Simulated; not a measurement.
# Mo4S8I, PBE: a self-consistent calculation at fixed positions

Program: an electronic-structure code (development build), plane waves with its own PAW datasets. The cell is a known structure type with other elements put in, at an estimated volume. It was generated, and needn't be a real material.

## Input

Lengths are in Å, energies in eV and positions fractional. Keys for the starting density, mixing and convergence are left out.

```yaml
crystal:
  lattice:
    - [7.184115, 0.0, 0.0]
    - [3.551365, 6.244936, 0.0]
    - [3.551365, 2.065868, 5.893344]
  atoms:
    - { symbol: Mo, position: [0.399, 0.399, 0.399] }
    - { symbol: S, position: [0.636, 0.636, 0.636] }
    - { symbol: S, position: [0.64, 0.64, 0.097] }
    - { symbol: S, position: [0.097, 0.64, 0.64] }
    - { symbol: S, position: [0.64, 0.097, 0.64] }
    - { symbol: I, position: [0.0, 0.0, 0.0] }
    - { symbol: S, position: [0.144, 0.144, 0.606] }
    - { symbol: S, position: [0.606, 0.144, 0.144] }
    - { symbol: S, position: [0.144, 0.606, 0.144] }
    - { symbol: S, position: [0.136, 0.136, 0.136] }
    - { symbol: Mo, position: [0.399, 0.399, 0.814] }
    - { symbol: Mo, position: [0.814, 0.399, 0.399] }
    - { symbol: Mo, position: [0.399, 0.814, 0.399] }
kpoints:
  mp_grid: { grid: [3, 3, 3], shift: [0.0, 0.0, 0.0] }
magnetization:
  spin_polarized: false
scf:
  occupations: { method: fermi_dirac }
  lower_state_search: "off"
hamiltonian:
  pseudopotentials: { kind: paw }
  xc: pbe
basis:
  ecutwfc: 420
```

## Result

- Free energy: -34555.4330 eV per cell, -2658.1102 eV per atom (its zero depends on the PAW datasets)
- Energy extrapolated to zero smearing: -34555.3387 eV per cell
- Valence electrons: 121
- k-points at the start of the run: 6
- Spin: not polarised

Electrons near each atom are the smooth valence density's integral over a sphere (radii in Å: Mo 1.40, S 1.32, I 1.40). The spheres may overlap, only waves up to 11 Å⁻¹ are summed, and the values aren't ionic charges.

| Atom | Electrons |
|---|---|
| Mo 1 | 12.57 |
| S 2 | 5.39 |
| S 3 | 5.34 |
| S 4 | 5.34 |
| S 5 | 5.34 |
| I 6 | 15.36 |
| S 7 | 5.40 |
| S 8 | 5.40 |
| S 9 | 5.40 |
| S 10 | 5.36 |
| Mo 11 | 12.51 |
| Mo 12 | 12.51 |
| Mo 13 | 12.51 |

Long-wave Fourier components of the smooth valence density, as its integral over the cell times exp(-iG·r), in electrons:

| h k l | d, Å | Re | Im |
|---|---|---|---|
| 0 0 1 | 5.893 | -9.54 | -9.90 |
| 1 0 0 | 5.893 | -9.54 | -9.90 |
| 0 1 0 | 5.893 | -9.54 | -9.90 |
| 1 1 1 | 5.849 | -7.74 | 10.4 |
| 0 1 1 | 5.094 | 21.5 | -0.10 |
| 1 0 1 | 5.094 | 21.5 | -0.10 |
| 1 1 0 | 5.094 | 21.5 | -0.10 |
| 1 0 -1 | 3.612 | 14.5 | 0.00 |
| 0 1 -1 | 3.612 | 14.5 | 0.00 |
| 1 -1 0 | 3.612 | 14.5 | 0.00 |
| 1 1 2 | 3.592 | 13.9 | -1.16 |
| 2 1 1 | 3.592 | 13.9 | -1.16 |
| 1 2 1 | 3.592 | 13.9 | -1.16 |
| 1 1 -1 | 3.080 | 17.9 | 10.9 |

This state isn't known to be the ground state.
